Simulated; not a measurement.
# Ca8Al15, PBE: a self-consistent calculation at fixed positions

Program: an electronic-structure code (development build), plane waves with its own PAW datasets. The cell is a crystal's, with a point defect. It was generated, and needn't be a real material.

## Input

Lengths are in Å, energies in eV and positions fractional. Keys for the starting density, mixing and convergence are left out.

```yaml
crystal:
  lattice:
    - [-4.093027, 8.386532, 4.064878]
    - [4.164019, -4.268389, 8.350994]
    - [3.961607, 4.11524, 0.024631]
  atoms:
    - { symbol: Ca, position: [0.025472, 0.093178, 0.223977] }
    - { symbol: Ca, position: [0.075167, 0.59796, 0.685027] }
    - { symbol: Ca, position: [0.556116, 0.817738, 0.989264] }
    - { symbol: Ca, position: [0.569739, 0.35279, 0.442966] }
    - { symbol: Ca, position: [0.414201, 0.656785, 0.529772] }
    - { symbol: Ca, position: [0.427471, 0.151084, 0.0487] }
    - { symbol: Ca, position: [0.934959, 0.411345, 0.229283] }
    - { symbol: Ca, position: [0.929098, 0.915361, 0.811628] }
    - { symbol: Al, position: [0.226783, 0.371718, 0.876145] }
    - { symbol: Al, position: [0.2888, 0.857718, 0.344015] }
    - { symbol: Al, position: [0.741828, 0.135369, 0.660753] }
    - { symbol: Al, position: [0.749447, 0.62955, 0.05344] }
    - { symbol: Al, position: [0.008581, 0.258427, 0.754634] }
    - { symbol: Al, position: [0.968456, 0.745252, 0.253337] }
    - { symbol: Al, position: [0.490637, 0.491217, 0.045371] }
    - { symbol: Al, position: [0.49313, 0.001651, 0.459584] }
    - { symbol: Al, position: [0.230621, 0.371866, 0.390917] }
    - { symbol: Al, position: [0.738869, 0.130898, 0.138095] }
    - { symbol: Al, position: [0.744912, 0.628622, 0.620524] }
    - { symbol: Al, position: [0.252533, 0.601571, 0.147191] }
    - { symbol: Al, position: [0.227069, 0.100816, 0.674545] }
    - { symbol: Al, position: [0.769225, 0.881672, 0.362755] }
    - { symbol: Al, position: [0.712828, 0.358859, 0.898009] }
kpoints:
  mp_grid: { grid: [2, 2, 4], shift: [0.0, 0.0, 0.5] }
magnetization:
  spin_polarized: false
scf:
  occupations: { method: fermi_dirac }
  lower_state_search: "off"
hamiltonian:
  pseudopotentials: { kind: paw }
  xc: pbe
basis:
  ecutwfc: 420
```

## Result

- Free energy: -22600.7123 eV per cell, -982.6397 eV per atom (its zero depends on the PAW datasets)
- Energy extrapolated to zero smearing: -22600.5102 eV per cell
- Valence electrons: 125
- k-points at the start of the run: 8
- Spin: not polarised

Electrons near each atom are the smooth valence density's integral over a sphere (radii in Å: Ca 1.40, Al 1.40). The spheres may overlap, only waves up to 11 Å⁻¹ are summed, and the values aren't ionic charges.

| Atom | Electrons |
|---|---|
| Ca 1 | 8.49 |
| Ca 2 | 8.46 |
| Ca 3 | 8.49 |
| Ca 4 | 8.47 |
| Ca 5 | 8.48 |
| Ca 6 | 8.43 |
| Ca 7 | 8.47 |
| Ca 8 | 8.47 |
| Al 9 | 1.99 |
| Al 10 | 1.95 |
| Al 11 | 1.94 |
| Al 12 | 2.03 |
| Al 13 | 2.03 |
| Al 14 | 1.94 |
| Al 15 | 2.01 |
| Al 16 | 1.95 |
| Al 17 | 2.03 |
| Al 18 | 2.01 |
| Al 19 | 2.01 |
| Al 20 | 2.02 |
| Al 21 | 1.85 |
| Al 22 | 1.99 |
| Al 23 | 2.02 |

Long-wave Fourier components of the smooth valence density, as the integral over the cell of the density times exp(-iG·r), in electrons:

| h k l | d, Å | Re | Im |
|---|---|---|---|
| 0 1 0 | 10.082 | -3.21 | -0.97 |
| 1 0 0 | 9.488 | 0.56 | 3.00 |
| 1 -1 0 | 7.656 | 1.12 | 5.51 |
| 1 1 0 | 6.346 | 2.02 | 1.68 |
| 1 0 1 | 5.521 | 2.45 | 7.37 |
| 0 0 1 | 5.413 | 2.55 | -6.08 |
| 0 2 0 | 5.041 | -0.20 | -3.25 |
| 1 -1 1 | 4.973 | 2.94 | 2.92 |
| 0 1 1 | 4.862 | 0.18 | -2.73 |
| 1 -2 0 | 4.840 | 33.4 | 0.36 |
| 2 0 0 | 4.744 | 29.5 | 4.24 |
| 1 1 1 | 4.721 | -29.7 | -4.19 |
| 0 1 -1 | 4.681 | 28.2 | -2.01 |
| 2 -1 0 | 4.637 | 5.23 | 6.10 |

This state isn't known to be the ground state.
